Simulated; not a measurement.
# Li2SnTl, a composed functional: a self-consistent calculation at fixed positions

Program: an electronic-structure code (development build), plane waves with its own PAW datasets. The cell is a known structure type with other elements put in, at an estimated volume, with no exact symmetry. It was generated, and needn't be a real material.

## Input

Lengths are in Å, energies in eV and positions fractional. Keys for the starting density, mixing and convergence are left out.

```yaml
crystal:
  lattice:
    - [-2.389e-05, 3.40772542, 3.45582763]
    - [3.43326783, 0.00959993, 3.4462038]
    - [3.43064858, 3.39548235, 0.01221819]
  atoms:
    - { symbol: Li, position: [0.243796, 0.250845, 0.209276] }
    - { symbol: Li, position: [0.704097, 0.821868, 0.739126] }
    - { symbol: Sn, position: [0.529892, 0.458235, 0.500446] }
    - { symbol: Tl, position: [0.024622, 0.981885, 0.010424] }
kpoints:
  mp_grid: { grid: [5, 5, 5], shift: [0.5, 0.5, 0.5] }
magnetization:
  spin_polarized: false
scf:
  occupations: { method: fermi_dirac }
  lower_state_search: "off"
hamiltonian:
  pseudopotentials: { kind: paw }
  xc: { exchange: rpw86, correlation: lda }
basis:
  ecutwfc: 420
```

## Result

- Free energy: -18171.0378 eV per cell, -4542.7595 eV per atom (its zero depends on the PAW datasets)
- Energy extrapolated to zero smearing: -18171.0191 eV per cell
- Valence electrons: 33
- k-points at the start of the run: 63
- Spin: not polarised

Electrons near each atom are the smooth valence density's integral over a sphere (radii in Å: Li 1.40, Sn 1.40, Tl 1.40). The spheres may overlap, only waves up to 11 Å⁻¹ are summed, and the values aren't ionic charges.

| Atom | Electrons |
|---|---|
| Li 1 | 2.70 |
| Li 2 | 2.77 |
| Sn 3 | 12.34 |
| Tl 4 | 11.38 |

Long-wave Fourier components of the smooth valence density, as its integral over the cell times exp(-iG·r), in electrons:

| h k l | d, Å | Re | Im |
|---|---|---|---|
| 1 0 0 | 3.963 | -1.66 | 0.42 |
| 1 1 1 | 3.962 | -2.06 | -1.74 |
| 0 1 0 | 3.948 | 0.05 | -1.82 |
| 0 0 1 | 3.944 | -0.80 | -0.48 |
| 1 1 0 | 3.445 | 13.1 | 0.62 |
| 0 1 1 | 3.432 | 13.0 | 3.01 |
| 1 0 1 | 3.397 | 12.8 | -4.75 |
| 1 2 1 | 2.432 | 14.4 | 1.81 |
| 1 0 -1 | 2.430 | 14.9 | -1.67 |
| 2 1 1 | 2.426 | 14.8 | -1.26 |
| 1 -1 0 | 2.415 | 13.7 | -3.04 |
| 1 1 2 | 2.413 | 14.7 | 0.37 |
| 0 1 -1 | 2.411 | 14.4 | 1.39 |
| 2 2 1 | 2.078 | -0.52 | -1.37 |

This state isn't known to be the ground state.
